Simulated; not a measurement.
# K4Zn2As2, PBE with spin-orbit coupling: a self-consistent calculation at fixed positions

Program: an electronic-structure code (development build), plane waves with its own PAW datasets. The cell is a known structure type with other elements put in, at an estimated volume. It was generated, and needn't be a real material.

## Input

Lengths are in Å, energies in eV and positions fractional. Keys for the starting density, mixing and convergence are left out.

```yaml
crystal:
  lattice:
    - [5.014346, 3.963435, 0.0]
    - [5.014346, -3.963435, 0.0]
    - [0.0, 0.0, -6.025222]
  atoms:
    - { symbol: K, position: [0.6873, 0.9699, 0.753] }
    - { symbol: K, position: [0.3127, 0.0301, 0.253] }
    - { symbol: K, position: [0.9699, 0.6873, 0.247] }
    - { symbol: K, position: [0.0301, 0.3127, 0.747] }
    - { symbol: Zn, position: [0.4982, 0.4982, 0.0] }
    - { symbol: Zn, position: [0.5018, 0.5018, 0.5] }
    - { symbol: As, position: [0.2419, 0.7581, 0.75] }
    - { symbol: As, position: [0.7581, 0.2419, 0.25] }
kpoints:
  mp_grid: { grid: [3, 3, 3], shift: [0.0, 0.0, 0.0] }
magnetization:
  noncollinear: true
  spin_orbit: true
scf:
  occupations: { method: fermi_dirac }
hamiltonian:
  pseudopotentials: { kind: paw_fr }
  xc: pbe
basis:
  ecutwfc: 420
```

## Result

- Free energy: -22503.8707 eV per cell, -2812.9838 eV per atom (its zero depends on the PAW datasets)
- Energy extrapolated to zero smearing: -22503.7961 eV per cell
- Valence electrons: 90
- k-points at the start of the run: 8
- Spin: spinor wavefunctions, with every site's spin moment under 0.01 μB

Electrons near each atom are the smooth valence density's integral over a sphere (radii in Å: K 1.40, Zn 1.40, As 1.40). The spheres may overlap, only waves up to 11 Å⁻¹ are summed, and the values aren't ionic charges.

| Atom | Electrons |
|---|---|
| K 1 | 7.86 |
| K 2 | 7.86 |
| K 3 | 7.86 |
| K 4 | 7.86 |
| Zn 5 | 11.13 |
| Zn 6 | 11.13 |
| As 7 | 13.98 |
| As 8 | 13.98 |

Long-wave Fourier components of the smooth valence density, as its integral over the cell times exp(-iG·r), in electrons:

| h k l | d, Å | Re | Im |
|---|---|---|---|
| 0 1 0 | 6.219 | -11.4 | 0.00 |
| 1 0 0 | 6.219 | -11.4 | 0.00 |
| 1 1 0 | 5.014 | 31.3 | 0.00 |
| 0 1 1 | 4.327 | -14.9 | 0.04 |
| 0 1 -1 | 4.327 | 14.9 | 0.04 |
| 1 0 1 | 4.327 | 14.9 | 0.04 |
| 1 0 -1 | 4.327 | -14.9 | 0.04 |
| 1 -1 0 | 3.963 | -9.50 | 0.00 |
| 1 1 1 | 3.854 | 0.00 | 0.81 |
| 1 1 -1 | 3.854 | 0.00 | 0.81 |
| 1 -1 1 | 3.311 | -19.1 | 0.00 |
| 1 -1 -1 | 3.311 | 19.1 | 0.00 |
| 0 2 0 | 3.109 | -0.98 | 0.00 |
| 2 0 0 | 3.109 | -0.98 | 0.00 |

This state isn't known to be the ground state.
